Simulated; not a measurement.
# Ag4O4Au2, Hartree-Fock: a self-consistent calculation at fixed positions

Program: an electronic-structure code (development build), plane waves with its own PAW datasets. The cell is a known structure type with other elements put in, then strained and with its atoms displaced. It was generated, and needn't be a real material.

## Input

Lengths are in Å, energies in eV and positions fractional. Keys for the starting density, mixing and convergence are left out.

```yaml
crystal:
  lattice:
    - [2.795657, 4.124463, 3.171949]
    - [5.963761, -0.014323, 0.057464]
    - [-2.816181, 4.106582, -3.130374]
  atoms:
    - { symbol: Ag, position: [0.046519, 0.5018, 0.546191] }
    - { symbol: Ag, position: [0.048364, 0.937457, 0.462147] }
    - { symbol: O, position: [0.637054, 0.883505, 0.770705] }
    - { symbol: O, position: [0.217415, 0.642309, 0.148343] }
    - { symbol: O, position: [0.351213, 0.08523, 0.246866] }
    - { symbol: O, position: [0.742198, 0.374207, 0.883195] }
    - { symbol: Au, position: [0.355113, 0.747475, 0.901941] }
    - { symbol: Au, position: [0.63039, 0.259096, 0.124749] }
    - { symbol: Ag, position: [0.509725, 0.002569, 0.509622] }
    - { symbol: Ag, position: [0.964764, 0.510977, 0.002472] }
kpoints:
  mp_grid: { grid: [2, 3, 2], shift: [0, 0, 0] }
magnetization:
  spin_polarized: false
scf:
  occupations: { method: fermi_dirac }
hamiltonian:
  pseudopotentials: { kind: paw }
  xc: hf
basis:
  ecutwfc: 420
```

## Result

The hybrid ran on the mesh above. Its free energy and density were then corrected to a 4×4×4 mesh, by adding the change that a PBE run showed between the two meshes.

- Free energy: -58386.0340 eV per cell, -5838.6034 eV per atom (its zero depends on the PAW datasets)
- Valence electrons: 138
- k-points at the start of the run: 8
- Spin: not polarised

Electrons near each atom are the smooth valence density's integral over a sphere (radii in Å: Ag 1.40, O 0.95, Au 1.40). The spheres may overlap, only waves up to 11 Å⁻¹ are summed, and the values aren't ionic charges.

| Atom | Electrons |
|---|---|
| Ag 1 | 18.21 |
| Ag 2 | 18.97 |
| O 3 | 5.70 |
| O 4 | 6.04 |
| O 5 | 5.76 |
| O 6 | 5.87 |
| Au 7 | 17.60 |
| Au 8 | 17.83 |
| Ag 9 | 18.50 |
| Ag 10 | 18.74 |

Long-wave Fourier components of the smooth valence density, as its integral over the cell times exp(-iG·r), in electrons:

| h k l | d, Å | Re | Im |
|---|---|---|---|
| 1 0 0 | 5.001 | 4.19 | -5.69 |
| 0 0 1 | 4.952 | 1.08 | -1.31 |
| 0 1 -1 | 4.836 | -17.3 | 3.59 |
| 1 1 0 | 4.816 | -9.83 | 4.79 |
| 0 1 0 | 4.415 | -0.74 | 7.90 |
| 1 1 -1 | 4.215 | 7.40 | 0.44 |
| 1 0 1 | 4.115 | -13.9 | 10.8 |
| 1 0 -1 | 3.124 | -8.31 | 9.00 |
| 1 -1 1 | 3.026 | -33.4 | -4.75 |
| 1 1 1 | 2.995 | 28.0 | -16.6 |
| 1 2 -1 | 2.979 | 13.0 | -1.88 |
| 2 1 0 | 2.950 | -9.74 | -1.34 |
| 0 1 -2 | 2.939 | 12.2 | -4.77 |
| 1 -1 0 | 2.678 | -47.4 | -9.39 |

This state isn't known to be the ground state.
